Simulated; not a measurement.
# S4Sm2Li2, r2SCAN: a self-consistent calculation at fixed positions

Program: an electronic-structure code (development build), plane waves with its own PAW datasets. The cell is a known structure type with other elements put in, at an estimated volume. It was generated, and needn't be a real material.

## Input

Lengths are in Å, energies in eV and positions fractional. Keys for the starting density, mixing and convergence are left out.

```yaml
crystal:
  lattice:
    - [1.92434815, 3.3330681, 0.0]
    - [-3.8486943, 4.44409046, 6.56214351]
    - [1.92434815, 1.11102237, 6.56214351]
  atoms:
    - { symbol: S, position: [0.11, 0.63, 0.15], spin: 0.0 }
    - { symbol: S, position: [0.61, 0.13, 0.65], spin: 0.0 }
    - { symbol: S, position: [0.39, 0.87, 0.35], spin: 0.0 }
    - { symbol: S, position: [0.89, 0.37, 0.85], spin: 0.0 }
    - { symbol: Sm, position: [0.0, 0.0, 0.0], spin: 5.0 }
    - { symbol: Sm, position: [0.5, 0.5, 0.5], spin: 5.0 }
    - { symbol: Li, position: [0.25, 0.25, 0.25], spin: 0.0 }
    - { symbol: Li, position: [0.75, 0.75, 0.75], spin: 0.0 }
kpoints:
  mp_grid: { grid: [5, 3, 4], shift: [0.5, 0.0, 0.5] }
magnetization:
  spin_polarized: true
scf:
  occupations: { method: fermi_dirac }
hamiltonian:
  pseudopotentials: { kind: paw }
  xc: r2scan
basis:
  ecutwfc: 500
```

## Result

- Free energy: -20564.3087 eV per cell, -2570.5386 eV per atom (its zero depends on the PAW datasets)
- Energy extrapolated to zero smearing: -20564.3017 eV per cell
- Valence electrons: 62
- k-points at the start of the run: 30 (the crystal's symmetry wasn't imposed)
- Spin: collinear
- Total spin moment of the cell: about 10.0 μB

Electrons near each atom are the smooth valence density's integral over a sphere (radii in Å: S 1.32, Sm 1.40, Li 1.40). The spheres may overlap, only waves up to 11 Å⁻¹ are summed, and the values aren't ionic charges. The spin moments are the program's own, from other spheres that don't overlap.

| Atom | Electrons | Spin moment, μB |
|---|---|---|
| S 1 | 5.50 | -0.08 |
| S 2 | 5.50 | -0.08 |
| S 3 | 5.50 | -0.08 |
| S 4 | 5.50 | -0.08 |
| Sm 5 | 13.83 | 5.07 |
| Sm 6 | 13.84 | 5.07 |
| Li 7 | 2.35 | -0.01 |
| Li 8 | 2.35 | -0.01 |

Long-wave Fourier components of the smooth valence density, as the integral over the cell of the density times exp(-iG·r), in electrons:

| h k l | d, Å | Re | Im |
|---|---|---|---|
| 0 1 1 | 6.562 | 26.1 | 0.00 |
| 1 0 1 | 3.286 | 14.2 | 0.00 |
| 1 1 0 | 3.286 | 14.2 | 0.00 |
| 0 2 0 | 3.286 | 14.2 | 0.00 |
| 0 2 2 | 3.281 | 11.0 | 0.00 |
| 1 -1 0 | 3.157 | 10.2 | 0.00 |
| 1 2 1 | 3.157 | 10.2 | 0.00 |
| 0 1 -1 | 3.157 | 10.1 | 0.00 |
| 1 0 -1 | 2.760 | 28.2 | 0.00 |
| 1 1 2 | 2.760 | 28.2 | 0.00 |
| 0 3 1 | 2.760 | 28.2 | 0.00 |
| 1 -2 -1 | 2.544 | 8.69 | 0.00 |
| 1 3 2 | 2.544 | 8.69 | 0.00 |
| 0 0 2 | 2.544 | 8.68 | 0.00 |

This state isn't known to be the ground state. An open f shell has many self-consistent states, and a run often ends in a higher one.
